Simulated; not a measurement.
# Cs2La2Hg2Ge6, PBE: a self-consistent calculation at fixed positions

Program: an electronic-structure code (development build), plane waves with its own PAW datasets. The cell is a known structure type with other elements put in, at an estimated volume. It was generated, and needn't be a real material.

## Input

Lengths are in Å, energies in eV and positions fractional. Keys for the starting density, mixing and convergence are left out.

```yaml
crystal:
  lattice:
    - [4.221322, 0.0, 0.0]
    - [2.110661, -7.59878, 0.0]
    - [0.0, 0.0, -11.071963]
  atoms:
    - { symbol: Cs, position: [0.74568, 0.50864, 0.75] }
    - { symbol: Cs, position: [0.25432, 0.49136, 0.25] }
    - { symbol: La, position: [0.0, 0.0, 0.5] }
    - { symbol: La, position: [0.0, 0.0, 0.0] }
    - { symbol: Hg, position: [0.46032, 0.07936, 0.75] }
    - { symbol: Hg, position: [0.53968, 0.92064, 0.25] }
    - { symbol: Ge, position: [0.0644, 0.8712, 0.75] }
    - { symbol: Ge, position: [0.9356, 0.1288, 0.25] }
    - { symbol: Ge, position: [0.37156, 0.25688, 0.55545] }
    - { symbol: Ge, position: [0.62844, 0.74312, 0.05545] }
    - { symbol: Ge, position: [0.62844, 0.74312, 0.44455] }
    - { symbol: Ge, position: [0.37156, 0.25688, 0.94455] }
kpoints:
  mp_grid: { grid: [5, 3, 2], shift: [0.0, 0.5, 0.5] }
magnetization:
  spin_polarized: false
scf:
  occupations: { method: fermi_dirac }
  lower_state_search: "off"
hamiltonian:
  pseudopotentials: { kind: paw }
  xc: pbe
basis:
  ecutwfc: 420
```

## Result

- Free energy: -77236.4650 eV per cell, -6436.3721 eV per atom (its zero depends on the PAW datasets)
- Energy extrapolated to zero smearing: -77236.3136 eV per cell
- Valence electrons: 164
- k-points at the start of the run: 8
- Spin: not polarised

Electrons near each atom are the smooth valence density's integral over a sphere (radii in Å: Cs 1.40, La 1.40, Hg 1.40, Ge 1.40). The spheres may overlap, only waves up to 11 Å⁻¹ are summed, and the values aren't ionic charges.

| Atom | Electrons |
|---|---|
| Cs 1 | 6.71 |
| Cs 2 | 6.71 |
| La 3 | 8.34 |
| La 4 | 8.34 |
| Hg 5 | 18.87 |
| Hg 6 | 18.87 |
| Ge 7 | 12.86 |
| Ge 8 | 12.86 |
| Ge 9 | 12.80 |
| Ge 10 | 12.80 |
| Ge 11 | 12.80 |
| Ge 12 | 12.80 |

Long-wave Fourier components of the smooth valence density, as its integral over the cell times exp(-iG·r), in electrons:

| h k l | d, Å | Re | Im |
|---|---|---|---|
| 0 1 0 | 7.599 | 51.7 | 0.00 |
| 0 1 1 | 6.265 | 15.2 | 0.00 |
| 0 1 -1 | 6.265 | -15.2 | 0.00 |
| 0 0 2 | 5.536 | -17.8 | 0.00 |
| 0 1 2 | 4.474 | -21.6 | 0.00 |
| 0 1 -2 | 4.474 | -21.6 | 0.00 |
| 1 0 0 | 4.067 | -28.1 | 0.00 |
| 1 1 0 | 4.067 | -28.1 | 0.00 |
| 1 0 1 | 3.818 | 17.7 | 0.00 |
| 1 0 -1 | 3.818 | -17.7 | 0.00 |
| 1 1 1 | 3.818 | -17.7 | 0.00 |
| 1 1 -1 | 3.818 | 17.7 | 0.00 |
| 0 2 0 | 3.799 | -8.59 | 0.00 |
| 0 2 1 | 3.594 | 2.31 | 0.00 |

This state isn't known to be the ground state.
